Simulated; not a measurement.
# HSiGaCa3CuO2Br2, r2SCAN: a self-consistent calculation at fixed positions

Program: an electronic-structure code (development build), plane waves with its own PAW datasets. The cell is a stack of two films. It was generated, and needn't be a real material.

## Input

Lengths are in Å, energies in eV and positions fractional. Keys for the starting density, mixing and convergence are left out.

```yaml
crystal:
  lattice:
    - [3.975945, -0.003613, 0.002365]
    - [0.003918, -4.300961, -0.014803]
    - [0.007185, 0.041481, 12.17668]
  atoms:
    - { symbol: H, position: [0.45897, 0.753804, 0.164287], spin: 0.0 }
    - { symbol: Si, position: [0.954875, 0.291474, 0.2749], spin: 0.0 }
    - { symbol: Ga, position: [0.458258, 0.403989, 0.166342], spin: 0.0 }
    - { symbol: Ca, position: [0.95214, 0.846651, 0.053075], spin: 0.0 }
    - { symbol: Cu, position: [0.450137, 0.886963, 0.674847], spin: 1.0 }
    - { symbol: O, position: [0.428166, 0.400317, 0.67309], spin: 0.0 }
    - { symbol: O, position: [0.926797, 0.912792, 0.680913], spin: 0.0 }
    - { symbol: Ca, position: [0.928615, 0.403716, 0.785254], spin: 0.0 }
    - { symbol: Ca, position: [0.915496, 0.401145, 0.563038], spin: 0.0 }
    - { symbol: Br, position: [0.435124, 0.921214, 0.45446], spin: 0.0 }
    - { symbol: Br, position: [0.454997, 0.906849, 0.88389], spin: 0.0 }
kpoints:
  mp_grid: { grid: [5, 4, 2], shift: [0.0, 0.5, 0.5] }
magnetization:
  spin_polarized: true
scf:
  occupations: { method: cold, width: 0.1231 }
hamiltonian:
  pseudopotentials: { kind: paw }
  xc: r2scan
basis:
  ecutwfc: 500
```

## Result

- Free energy: -23271.4967 eV per cell, -2115.5906 eV per atom (its zero depends on the PAW datasets)
- Energy extrapolated to zero smearing: -23271.4963 eV per cell
- Valence electrons: 93
- k-points at the start of the run: 20
- Spin: collinear
- Total spin moment of the cell: about 1.1 μB

Electrons near each atom are the smooth valence density's integral over a sphere (radii in Å: H 0.66, Si 1.40, Ga 1.40, Ca 1.40, Cu 1.40, O 0.95, Br 1.40). The spheres may overlap, only waves up to 11 Å⁻¹ are summed, and the values aren't ionic charges. The spin moments are the program's own, from other spheres that don't overlap.

| Atom | Electrons | Spin moment, μB |
|---|---|---|
| H 1 | 0.71 | 0.01 |
| Si 2 | 3.00 | 0.22 |
| Ga 3 | 12.39 | 0.01 |
| Ca 4 | 8.44 | 0.04 |
| Cu 5 | 18.89 | 0.12 |
| O 6 | 5.68 | 0.03 |
| O 7 | 5.70 | 0.02 |
| Ca 8 | 8.52 | 0.00 |
| Ca 9 | 8.45 | 0.00 |
| Br 10 | 6.12 | 0.03 |
| Br 11 | 6.23 | 0.00 |

Long-wave Fourier components of the smooth valence density, as its integral over the cell times exp(-iG·r), in electrons:

| h k l | d, Å | Re | Im |
|---|---|---|---|
| 0 0 1 | 12.177 | -6.68 | 24.1 |
| 0 0 2 | 6.088 | -16.2 | -32.4 |
| 0 1 0 | 4.301 | 3.69 | 5.42 |
| 0 1 -1 | 4.064 | 6.18 | -10.4 |
| 0 0 3 | 4.059 | 7.48 | -7.69 |
| 0 1 1 | 4.047 | -12.4 | 12.7 |
| 1 0 0 | 3.976 | -14.0 | -1.80 |
| 1 0 1 | 3.781 | 3.26 | -0.51 |
| 1 0 -1 | 3.778 | 5.00 | 2.29 |
| 0 1 -2 | 3.524 | 1.17 | 2.77 |
| 0 1 2 | 3.502 | 7.18 | 5.92 |
| 1 0 2 | 3.331 | 9.56 | 14.4 |
| 1 0 -2 | 3.327 | 14.5 | -7.60 |
| 0 0 4 | 3.044 | -7.89 | 18.3 |

This state isn't known to be the ground state.
